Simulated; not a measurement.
# Se4Cu2Al2, PBE: a self-consistent calculation at fixed positions

Program: an electronic-structure code (development build), plane waves with its own PAW datasets. The cell is strained, with displaced atoms. It was generated, and needn't be a real material.

## Input

Lengths are in Å, energies in eV and positions fractional. Keys for the starting density, mixing and convergence are left out.

```yaml
crystal:
  lattice:
    - [0.021069, 5.545978, -0.000686]
    - [5.605407, 0.021069, -0.010172]
    - [2.823127, 2.784191, -5.432874]
  atoms:
    - { symbol: Se, position: [0.378025, 0.37248, 0.74737] }
    - { symbol: Se, position: [0.615892, 0.143373, 0.247796] }
    - { symbol: Se, position: [0.904129, 0.832607, 0.75267] }
    - { symbol: Se, position: [0.110826, 0.624509, 0.245323] }
    - { symbol: Cu, position: [0.01049, 0.983246, 0.999515] }
    - { symbol: Cu, position: [0.76103, 0.271417, 0.486701] }
    - { symbol: Al, position: [0.520698, 0.494575, 0.010948] }
    - { symbol: Al, position: [0.249223, 0.739688, 0.493459] }
kpoints:
  mp_grid: { grid: [4, 4, 4], shift: [0.0, 0.0, 0.5] }
magnetization:
  spin_polarized: true
  magnetic_field: 72.55
scf:
  occupations: { method: fermi_dirac }
hamiltonian:
  pseudopotentials: { kind: paw }
  xc: pbe
basis:
  ecutwfc: 420
```

## Result

- Free energy: -36205.6789 eV per cell, -4525.7099 eV per atom (its zero depends on the PAW datasets)
- Energy extrapolated to zero smearing: -36205.6789 eV per cell
- Valence electrons: 108
- k-points at the start of the run: 32
- Spin: collinear, with every site's spin moment under 0.01 μB

Electrons near each atom are the smooth valence density's integral over a sphere (radii in Å: Se 1.40, Cu 1.40, Al 1.40). The spheres may overlap, only waves up to 11 Å⁻¹ are summed, and the values aren't ionic charges.

| Atom | Electrons |
|---|---|
| Se 1 | 15.20 |
| Se 2 | 15.29 |
| Se 3 | 15.32 |
| Se 4 | 15.35 |
| Cu 5 | 18.67 |
| Cu 6 | 18.66 |
| Al 7 | 2.44 |
| Al 8 | 2.38 |

Long-wave Fourier components of the smooth valence density, as the integral over the cell of the density times exp(-iG·r), in electrons:

| h k l | d, Å | Re | Im |
|---|---|---|---|
| 0 0 1 | 5.427 | 0.66 | -1.54 |
| 0 1 1 | 4.988 | 13.4 | 16.3 |
| 0 1 0 | 4.973 | 9.06 | -12.7 |
| 1 0 1 | 4.939 | 18.3 | -15.0 |
| 1 0 0 | 4.938 | 18.4 | 13.1 |
| 1 1 1 | 3.957 | 0.02 | 2.28 |
| 1 -1 0 | 3.928 | -1.24 | -13.1 |
| 1 1 2 | 3.202 | 33.4 | -45.3 |
| 1 1 0 | 3.193 | 29.5 | 42.8 |
| 1 -1 -1 | 3.185 | 27.9 | -47.1 |
| 1 -1 1 | 3.178 | 32.5 | 43.3 |
| 0 1 2 | 3.045 | 17.3 | -12.6 |
| 0 1 -1 | 3.035 | 20.0 | 16.9 |
| 1 0 2 | 3.031 | 10.8 | 14.8 |

This state isn't known to be the ground state.
